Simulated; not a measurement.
# As6Pt2, a composed functional: a self-consistent calculation at fixed positions

Program: an electronic-structure code (development build), plane waves with its own PAW datasets. The cell is a known structure type with other elements put in, then strained and with its atoms displaced. It was generated, and needn't be a real material.

## Input

Lengths are in Å, energies in eV and positions fractional. Keys for the starting density, mixing and convergence are left out.

```yaml
crystal:
  lattice:
    - [5.527527, -0.018429, 0.007735]
    - [-0.018429, 5.502326, 0.064707]
    - [0.007735, 0.064707, 5.273735]
  atoms:
    - { symbol: As, position: [0.305133, 0.017423, 0.510275] }
    - { symbol: As, position: [0.461406, 0.701359, 0.007452] }
    - { symbol: As, position: [0.759725, 0.984719, 0.468299] }
    - { symbol: As, position: [0.524517, 0.203974, 0.985634] }
    - { symbol: As, position: [0.984221, 0.507899, 0.748405] }
    - { symbol: As, position: [0.009709, 0.519081, 0.297203] }
    - { symbol: Pt, position: [0.986682, 0.049992, 0.038166] }
    - { symbol: Pt, position: [0.539168, 0.402636, 0.537039] }
kpoints:
  mp_grid: { grid: [3, 3, 4], shift: [0.0, 0.5, 0.5] }
magnetization:
  spin_polarized: false
scf:
  occupations: { method: fermi_dirac }
  lower_state_search: "off"
hamiltonian:
  pseudopotentials: { kind: paw }
  xc: { exchange: r2scan, correlation: pbe }
basis:
  ecutwfc: 500
```

## Result

- Free energy: -54249.2340 eV per cell, -6781.1543 eV per atom (its zero depends on the PAW datasets)
- Energy extrapolated to zero smearing: -54249.1411 eV per cell
- Valence electrons: 126
- k-points at the start of the run: 18
- Spin: not polarised

Electrons near each atom are the smooth valence density's integral over a sphere (radii in Å: As 1.40, Pt 1.40). The spheres may overlap, only waves up to 11 Å⁻¹ are summed, and the values aren't ionic charges.

| Atom | Electrons |
|---|---|
| As 1 | 13.93 |
| As 2 | 13.71 |
| As 3 | 13.92 |
| As 4 | 13.90 |
| As 5 | 13.90 |
| As 6 | 13.88 |
| Pt 7 | 16.76 |
| Pt 8 | 16.94 |

Long-wave Fourier components of the smooth valence density, as its integral over the cell times exp(-iG·r), in electrons:

| h k l | d, Å | Re | Im |
|---|---|---|---|
| 1 0 0 | 5.527 | -2.71 | 5.13 |
| 0 1 0 | 5.501 | 1.81 | -11.6 |
| 0 0 1 | 5.273 | -3.66 | -0.70 |
| 1 -1 0 | 3.912 | -7.27 | -5.97 |
| 1 1 0 | 3.886 | 1.24 | 5.97 |
| 0 1 1 | 3.853 | 6.47 | -3.92 |
| 1 0 1 | 3.821 | 2.74 | -9.68 |
| 1 0 -1 | 3.809 | 1.97 | 3.17 |
| 0 1 -1 | 3.762 | -0.18 | 10.1 |
| 1 -1 -1 | 3.165 | -4.80 | 16.0 |
| 1 1 1 | 3.157 | 14.3 | -7.87 |
| 1 -1 1 | 3.120 | 11.1 | 11.8 |
| 1 1 -1 | 3.100 | 10.2 | -5.04 |
| 2 0 0 | 2.764 | 38.0 | 6.42 |

This state isn't known to be the ground state.
